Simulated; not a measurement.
# TbNaSe2, PBE: a self-consistent calculation at fixed positions

Program: an electronic-structure code (development build), plane waves with its own PAW datasets. The cell is a known structure type with other elements put in, then strained and with its atoms displaced. It was generated, and needn't be a real material.

## Input

Lengths are in Å, energies in eV and positions fractional. Keys for the starting density, mixing and convergence are left out.

```yaml
crystal:
  lattice:
    - [4.156735, -0.039585, 0.056276]
    - [-2.112649, 3.589054, -0.025742]
    - [-1.995694, 1.214172, 6.914147]
  atoms:
    - { symbol: Tb, position: [0.488875, 0.486864, 0.498155] }
    - { symbol: Na, position: [0.989405, 0.983837, 0.003903] }
    - { symbol: Se, position: [0.225787, 0.769219, 0.719752] }
    - { symbol: Se, position: [0.763256, 0.251007, 0.268311] }
kpoints:
  mp_grid: { grid: [5, 5, 3], shift: [0.0, 0.0, 0.5] }
magnetization:
  spin_polarized: false
scf:
  occupations: { method: fermi_dirac }
  lower_state_search: "off"
hamiltonian:
  pseudopotentials: { kind: paw }
  xc: pbe
basis:
  ecutwfc: 420
```

## Result

- Free energy: -22369.6230 eV per cell, -5592.4057 eV per atom (its zero depends on the PAW datasets)
- Energy extrapolated to zero smearing: -22369.2199 eV per cell
- Valence electrons: 60
- k-points at the start of the run: 38
- Spin: not polarised

Electrons near each atom are the smooth valence density's integral over a sphere (radii in Å: Tb 1.40, Na 1.40, Se 1.40). The spheres may overlap, only waves up to 11 Å⁻¹ are summed, and the values aren't ionic charges.

| Atom | Electrons |
|---|---|
| Tb 1 | 16.84 |
| Na 2 | 8.25 |
| Se 3 | 15.10 |
| Se 4 | 15.09 |

Long-wave Fourier components of the smooth valence density, as its integral over the cell times exp(-iG·r), in electrons:

| h k l | d, Å | Re | Im |
|---|---|---|---|
| 0 0 1 | 6.940 | -13.1 | -0.57 |
| 1 -1 -1 | 3.554 | -6.48 | 0.21 |
| 1 0 0 | 3.525 | -3.03 | -0.34 |
| 0 1 0 | 3.517 | -4.49 | -0.45 |
| 0 0 2 | 3.470 | -2.85 | -1.76 |
| 1 -1 0 | 3.445 | -3.55 | -2.71 |
| 0 1 1 | 3.378 | -3.92 | 2.34 |
| 1 0 -1 | 3.345 | -3.96 | 1.44 |
| 1 0 1 | 2.973 | 39.0 | 2.72 |
| 1 -1 -2 | 2.941 | 39.4 | 0.18 |
| 0 1 -1 | 2.941 | 38.9 | -0.49 |
| 1 -1 1 | 2.764 | 2.13 | 0.54 |
| 0 1 2 | 2.712 | 0.72 | -0.75 |
| 1 0 -2 | 2.675 | -0.52 | 0.08 |

This state isn't known to be the ground state.
